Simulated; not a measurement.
# Zn2P2Yb, PBE with spin-orbit coupling: a self-consistent calculation at fixed positions

Program: an electronic-structure code (development build), plane waves with its own PAW datasets. The cell is strained, with displaced atoms. It was generated, and needn't be a real material.

## Input

Lengths are in Å, energies in eV and positions fractional. Keys for the starting density, mixing and convergence are left out.

```yaml
crystal:
  lattice:
    - [2.01828, 3.575569, 0.098128]
    - [-2.050209, 3.594003, 0.044997]
    - [0.088803, 0.138111, 6.566991]
  atoms:
    - { symbol: Zn, position: [0.329501, 0.336784, 0.634442] }
    - { symbol: Zn, position: [0.68887, 0.655817, 0.364171] }
    - { symbol: P, position: [0.335605, 0.317553, 0.256723] }
    - { symbol: P, position: [0.64581, 0.662087, 0.743973] }
    - { symbol: Yb, position: [0.001536, 0.99036, 0.002502], spin: 1, spin_axis: [0.01352, 0.02102, 0.99969] }
kpoints:
  mp_grid: { grid: [5, 5, 3], shift: [0.5, 0.0, 0.5] }
magnetization:
  noncollinear: true
  spin_orbit: true
scf:
  occupations: { method: fermi_dirac, width: 0.0502 }
hamiltonian:
  pseudopotentials: { kind: paw_fr }
  xc: pbe
basis:
  ecutwfc: 420
```

## Result

- Free energy: -21964.0027 eV per cell, -4392.8005 eV per atom (its zero depends on the PAW datasets)
- Energy extrapolated to zero smearing: -21963.9911 eV per cell
- Valence electrons: 58
- k-points at the start of the run: 75
- Spin: spinor wavefunctions, with every site's spin moment under 0.01 μB

Electrons near each atom are the smooth valence density's integral over a sphere (radii in Å: Zn 1.40, P 1.39, Yb 1.40). The spheres may overlap, only waves up to 11 Å⁻¹ are summed, and the values aren't ionic charges.

| Atom | Electrons |
|---|---|
| Zn 1 | 11.35 |
| Zn 2 | 11.37 |
| P 3 | 4.67 |
| P 4 | 4.67 |
| Yb 5 | 22.06 |

Long-wave Fourier components of the smooth valence density, as its integral over the cell times exp(-iG·r), in electrons:

| h k l | d, Å | Re | Im |
|---|---|---|---|
| 0 0 1 | 6.561 | 6.95 | -0.40 |
| 1 1 0 | 3.582 | 5.94 | 0.95 |
| 0 1 0 | 3.552 | 5.76 | 0.70 |
| 1 0 0 | 3.522 | 7.34 | 0.10 |
| 0 0 2 | 3.281 | 10.7 | -0.55 |
| 1 1 1 | 3.200 | 15.8 | 1.20 |
| 1 0 1 | 3.161 | 30.2 | -1.51 |
| 0 1 -1 | 3.128 | 15.6 | 1.43 |
| 0 1 1 | 3.120 | 30.3 | 1.01 |
| 1 1 -1 | 3.091 | 30.2 | 0.03 |
| 1 0 -1 | 3.049 | 13.0 | 0.72 |
| 1 1 2 | 2.471 | 28.9 | 0.02 |
| 1 0 2 | 2.454 | 3.11 | 0.10 |
| 0 1 -2 | 2.414 | 28.2 | 1.55 |

This state isn't known to be the ground state.
